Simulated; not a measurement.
# Ga3Ni3Dy3, PBE: a self-consistent calculation at fixed positions

Program: an electronic-structure code (development build), plane waves with its own PAW datasets. The cell is a known structure type with other elements put in, then strained and with its atoms displaced. It was generated, and needn't be a real material.

## Input

Lengths are in Å, energies in eV and positions fractional. Keys for the starting density, mixing and convergence are left out.

```yaml
crystal:
  lattice:
    - [6.84089, 0.017353, -0.065012]
    - [-3.405417, 5.750736, -0.038851]
    - [-0.03969, -0.050303, 4.172979]
  atoms:
    - { symbol: Ga, position: [0.333147, 0.648009, 0.003221] }
    - { symbol: Ga, position: [0.6693, 0.33934, 0.006379] }
    - { symbol: Ga, position: [0.996831, 0.008737, 0.493596] }
    - { symbol: Ni, position: [0.260934, 0.994889, 0.013166] }
    - { symbol: Ni, position: [0.740684, 0.744193, 0.014971] }
    - { symbol: Ni, position: [0.998733, 0.263679, 0.987483] }
    - { symbol: Dy, position: [0.561958, 0.986259, 0.495455] }
    - { symbol: Dy, position: [0.434182, 0.435923, 0.5038] }
    - { symbol: Dy, position: [0.007784, 0.580068, 0.516995] }
kpoints:
  mp_grid: { grid: [3, 3, 4], shift: [0.5, 0.0, 0.5] }
magnetization:
  spin_polarized: false
scf:
  occupations: { method: fermi_dirac }
  lower_state_search: "off"
hamiltonian:
  pseudopotentials: { kind: paw }
  xc: pbe
basis:
  ecutwfc: 420
```

## Result

- Free energy: -60677.1139 eV per cell, -6741.9015 eV per atom (its zero depends on the PAW datasets)
- Energy extrapolated to zero smearing: -60675.9793 eV per cell
- Valence electrons: 153
- k-points at the start of the run: 18
- Spin: not polarised

Electrons near each atom are the smooth valence density's integral over a sphere (radii in Å: Ga 1.40, Ni 1.38, Dy 1.40). The spheres may overlap, only waves up to 11 Å⁻¹ are summed, and the values aren't ionic charges.

| Atom | Electrons |
|---|---|
| Ga 1 | 12.39 |
| Ga 2 | 12.29 |
| Ga 3 | 12.04 |
| Ni 4 | 17.45 |
| Ni 5 | 17.54 |
| Ni 6 | 17.54 |
| Dy 7 | 17.96 |
| Dy 8 | 18.00 |
| Dy 9 | 17.98 |

Long-wave Fourier components of the smooth valence density, as its integral over the cell times exp(-iG·r), in electrons:

| h k l | d, Å | Re | Im |
|---|---|---|---|
| 1 0 0 | 5.893 | 0.04 | -0.78 |
| 1 -1 0 | 5.869 | 1.09 | 2.27 |
| 0 1 0 | 5.758 | -0.83 | 2.48 |
| 0 0 1 | 4.171 | 10.9 | -1.02 |
| 1 0 -1 | 3.452 | 4.24 | -1.78 |
| 2 -1 0 | 3.420 | -4.07 | 9.48 |
| 0 1 -1 | 3.418 | 1.05 | 1.49 |
| 1 -1 -1 | 3.406 | 5.70 | 1.68 |
| 1 -1 1 | 3.394 | 2.48 | -2.54 |
| 1 0 1 | 3.360 | 5.56 | 3.67 |
| 1 1 0 | 3.354 | -2.36 | -8.60 |
| 1 -2 0 | 3.341 | -3.92 | -7.97 |
| 0 1 1 | 3.340 | 4.60 | -5.05 |
| 2 0 0 | 2.947 | 16.2 | 0.19 |

This state isn't known to be the ground state.
